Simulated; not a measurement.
# DyBrBi2O4, r2SCAN: a self-consistent calculation at fixed positions

Program: an electronic-structure code (development build), plane waves with its own PAW datasets. The cell is a slab in vacuum. It was generated, and needn't be a real material.

## Input

Lengths are in Å, energies in eV and positions fractional. Keys for the starting density, mixing and convergence are left out.

```yaml
crystal:
  lattice:
    - [3.826817, 0.0, 0.0]
    - [0.307933, -9.133475, 0.0]
    - [0.0, 0.0, 12.294282]
  atoms:
    - { symbol: Dy, position: [0.980108, 0.959987, 0.071656] }
    - { symbol: Br, position: [0.021463, 0.507064, 0.083971] }
    - { symbol: Bi, position: [0.516916, 0.690875, 0.227458] }
    - { symbol: Bi, position: [0.437067, 0.245175, 0.244687] }
    - { symbol: O, position: [0.419747, 0.84252, 0.058091] }
    - { symbol: O, position: [0.995141, 0.830835, 0.269915] }
    - { symbol: O, position: [0.49429, 0.140601, 0.076707] }
    - { symbol: O, position: [0.964648, 0.175651, 0.254894] }
kpoints:
  mp_grid: { grid: [5, 2, 1], shift: [0.5, 0.0, 0.0] }
magnetization:
  spin_polarized: true
scf:
  occupations: { method: fermi_dirac }
hamiltonian:
  pseudopotentials: { kind: paw }
  xc: r2scan
basis:
  ecutwfc: 500
```

## Result

- Free energy: -40507.6205 eV per cell, -5063.4526 eV per atom (its zero depends on the PAW datasets)
- Energy extrapolated to zero smearing: -40507.6194 eV per cell
- Valence electrons: 81
- k-points at the start of the run: 6
- Spin: collinear
- Total spin moment of the cell: about 5.0 μB

Electrons near each atom are the smooth valence density's integral over a sphere (radii in Å: Dy 1.40, Br 1.40, Bi 1.40, O 0.95). The spheres may overlap, only waves up to 11 Å⁻¹ are summed, and the values aren't ionic charges. The spin moments are the program's own, from other spheres that don't overlap.

| Atom | Electrons | Spin moment, μB |
|---|---|---|
| Dy 1 | 17.82 | 4.74 |
| Br 2 | 6.02 | 0.00 |
| Bi 3 | 12.50 | 0.00 |
| Bi 4 | 12.92 | 0.00 |
| O 5 | 5.69 | 0.04 |
| O 6 | 5.51 | 0.00 |
| O 7 | 5.55 | 0.05 |
| O 8 | 5.77 | 0.00 |

Long-wave Fourier components of the smooth valence density, as the integral over the cell of the density times exp(-iG·r), in electrons:

| h k l | d, Å | Re | Im |
|---|---|---|---|
| 0 0 1 | 12.294 | 35.6 | -56.8 |
| 0 1 0 | 9.133 | 19.6 | 4.17 |
| 0 1 1 | 7.332 | 15.9 | -3.14 |
| 0 1 -1 | 7.332 | 14.8 | 14.2 |
| 0 0 2 | 6.147 | -14.3 | -29.7 |
| 0 1 2 | 5.100 | 14.3 | -5.80 |
| 0 1 -2 | 5.100 | 5.84 | 16.0 |
| 0 2 0 | 4.567 | -9.66 | -0.89 |
| 0 2 1 | 4.281 | 6.98 | 21.6 |
| 0 2 -1 | 4.281 | 16.9 | -12.3 |
| 0 0 3 | 4.098 | 3.63 | 0.36 |
| 1 0 0 | 3.825 | 0.41 | -2.84 |
| 0 1 3 | 3.739 | 12.7 | -13.2 |
| 0 1 -3 | 3.739 | 2.01 | 14.5 |

This state isn't known to be the ground state. An open f shell has many self-consistent states, and a run often ends in a higher one.
